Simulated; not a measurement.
# LiRhF6, PBE with spin-orbit coupling: a self-consistent calculation at fixed positions

Program: an electronic-structure code (development build), plane waves with its own PAW datasets. The cell is strained, with displaced atoms. It was generated, and needn't be a real material.

## Input

Lengths are in Å, energies in eV and positions fractional. Keys for the starting density, mixing and convergence are left out.

```yaml
crystal:
  lattice:
    - [2.533197, 4.363237, -0.064357]
    - [-2.597032, 4.400092, 0.019507]
    - [-0.054224, -2.944422, 4.536325]
  atoms:
    - { symbol: Li, position: [0.524367, 0.513156, 0.516644] }
    - { symbol: Rh, position: [0.025832, 0.973792, 0.030568], spin: 1, spin_axis: [-0.01003, -0.54442, 0.83876] }
    - { symbol: F, position: [0.280487, 0.885085, 0.781001] }
    - { symbol: F, position: [0.603939, 0.260544, 0.775593] }
    - { symbol: F, position: [0.872831, 0.642415, 0.727321] }
    - { symbol: F, position: [0.78641, 0.113411, 0.274687] }
    - { symbol: F, position: [0.386009, 0.780496, 0.256825] }
    - { symbol: F, position: [0.131582, 0.363788, 0.245308] }
kpoints:
  mp_grid: { grid: [4, 4, 4], shift: [0.0, 0.0, 0.0] }
magnetization:
  noncollinear: true
  spin_orbit: true
scf:
  occupations: { method: fermi_dirac }
hamiltonian:
  pseudopotentials: { kind: paw_fr }
  xc: pbe
basis:
  ecutwfc: 420
```

## Result

- Free energy: -11456.4431 eV per cell, -1432.0554 eV per atom (its zero depends on the PAW datasets)
- Energy extrapolated to zero smearing: -11456.3732 eV per cell
- Valence electrons: 62
- k-points at the start of the run: 64
- Spin: spinor wavefunctions
- Total spin moment of the cell: about (-0.7, -0.7, 1.7) μB

Electrons near each atom are the smooth valence density's integral over a sphere (radii in Å: Li 1.40, Rh 1.40, F 0.96). The spheres may overlap, only waves up to 11 Å⁻¹ are summed, and the values aren't ionic charges. The spin moments are the program's own, under a smooth weight round each atom that overlaps its neighbours', so an atom can show some of a neighbour's spin and they needn't add up to the total.

| Atom | Electrons | Spin moment (x, y, z), μB |
|---|---|---|
| Li 1 | 3.51 | -0.01, -0.01, 0.02 |
| Rh 2 | 16.93 | -0.35, -0.36, 0.90 |
| F 3 | 6.60 | -0.04, -0.05, 0.12 |
| F 4 | 6.59 | -0.05, -0.05, 0.14 |
| F 5 | 6.67 | -0.07, -0.07, 0.18 |
| F 6 | 6.66 | -0.06, -0.07, 0.17 |
| F 7 | 6.76 | -0.11, -0.11, 0.27 |
| F 8 | 6.62 | -0.05, -0.06, 0.14 |

Long-wave Fourier components of the smooth valence density, as the integral over the cell of the density times exp(-iG·r), in electrons:

| h k l | d, Å | Re | Im |
|---|---|---|---|
| 0 0 1 | 4.519 | 11.0 | -2.31 |
| 0 1 0 | 4.261 | 12.6 | 2.26 |
| 1 1 -1 | 4.182 | 13.2 | 2.75 |
| 1 0 0 | 4.142 | 9.52 | -2.16 |
| 1 0 -1 | 3.748 | 17.0 | 0.88 |
| 0 1 -1 | 3.683 | 18.7 | 4.89 |
| 1 1 0 | 3.662 | 16.5 | -2.31 |
| 0 1 1 | 2.728 | 7.22 | -2.34 |
| 1 1 -2 | 2.695 | 8.30 | -0.07 |
| 1 0 1 | 2.642 | 5.20 | -7.55 |
| 1 -1 0 | 2.564 | -1.39 | -2.78 |
| 1 2 -1 | 2.554 | -3.74 | 4.52 |
| 2 1 -1 | 2.522 | -5.37 | 2.18 |
| 1 0 -2 | 2.344 | 6.41 | 4.70 |

This state isn't known to be the ground state.
